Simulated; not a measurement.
# NiTb2B4Al6, r2SCAN: a self-consistent calculation at fixed positions

Program: an electronic-structure code (development build), plane waves with its own PAW datasets. The cell is a known structure type with other elements put in, at an estimated volume. It was generated, and needn't be a real material.

## Input

Lengths are in Å, energies in eV and positions fractional. Keys for the starting density, mixing and convergence are left out.

```yaml
crystal:
  lattice:
    - [1.962843, 3.399744, 0.0]
    - [-1.962843, 3.399744, 0.0]
    - [0.0, -2.266496, 15.780815]
  atoms:
    - { symbol: Ni, position: [0.0, 0.0, 0.0] }
    - { symbol: Tb, position: [0.43416, 0.43426, 0.30258] }
    - { symbol: Tb, position: [0.56584, 0.56574, 0.69742] }
    - { symbol: B, position: [0.13521, 0.13521, 0.40563] }
    - { symbol: B, position: [0.86479, 0.86479, 0.59437] }
    - { symbol: Al, position: [0.68281, 0.68271, 0.04833] }
    - { symbol: Al, position: [0.31719, 0.31729, 0.95167] }
    - { symbol: Al, position: [0.81467, 0.81457, 0.44391] }
    - { symbol: Al, position: [0.18533, 0.18543, 0.55609] }
    - { symbol: B, position: [0.73393, 0.73383, 0.20169] }
    - { symbol: B, position: [0.26607, 0.26617, 0.79831] }
    - { symbol: Al, position: [0.05152, 0.05152, 0.15456] }
    - { symbol: Al, position: [0.94848, 0.94848, 0.84544] }
kpoints:
  mp_grid: { grid: [5, 5, 2], shift: [0.5, 0.5, 0.0] }
magnetization:
  spin_polarized: false
scf:
  occupations: { method: fermi_dirac, width: 0.0837 }
  lower_state_search: standard
hamiltonian:
  pseudopotentials: { kind: paw }
  xc: r2scan
basis:
  ecutwfc: 500
```

## Result

- Free energy: -29619.5715 eV per cell, -2278.4286 eV per atom (its zero depends on the PAW datasets)
- Energy extrapolated to zero smearing: -29619.4904 eV per cell
- Valence electrons: 86
- k-points at the start of the run: 26
- Spin: not polarised

Electrons near each atom are the smooth valence density's integral over a sphere (radii in Å: Ni 1.38, Tb 1.40, B 1.15, Al 1.40). The spheres may overlap, only waves up to 11 Å⁻¹ are summed, and the values aren't ionic charges.

| Atom | Electrons |
|---|---|
| Ni 1 | 18.25 |
| Tb 2 | 16.77 |
| Tb 3 | 16.77 |
| B 4 | 2.65 |
| B 5 | 2.65 |
| Al 6 | 2.36 |
| Al 7 | 2.36 |
| Al 8 | 2.17 |
| Al 9 | 2.17 |
| B 10 | 2.61 |
| B 11 | 2.61 |
| Al 12 | 2.18 |
| Al 13 | 2.18 |

Long-wave Fourier components of the smooth valence density, as its integral over the cell times exp(-iG·r), in electrons:

| h k l | d, Å | Re | Im |
|---|---|---|---|
| 0 0 1 | 15.781 | 5.94 | 0.00 |
| 0 0 2 | 7.890 | -6.81 | 0.00 |
| 0 0 3 | 5.260 | 36.9 | 0.00 |
| 0 0 4 | 3.945 | 20.1 | 0.00 |
| 1 0 0 | 3.391 | -5.20 | 0.00 |
| 1 1 -1 | 3.391 | -5.22 | 0.00 |
| 0 1 0 | 3.391 | -5.20 | 0.00 |
| 1 1 0 | 3.365 | 26.8 | 0.00 |
| 1 0 -1 | 3.365 | 26.8 | 0.00 |
| 0 1 -1 | 3.365 | 26.8 | 0.00 |
| 1 1 -2 | 3.268 | 12.1 | 0.00 |
| 1 0 1 | 3.268 | 12.1 | 0.00 |
| 0 1 1 | 3.268 | 12.2 | 0.00 |
| 1 1 1 | 3.200 | 22.7 | 0.00 |

This state isn't known to be the ground state.
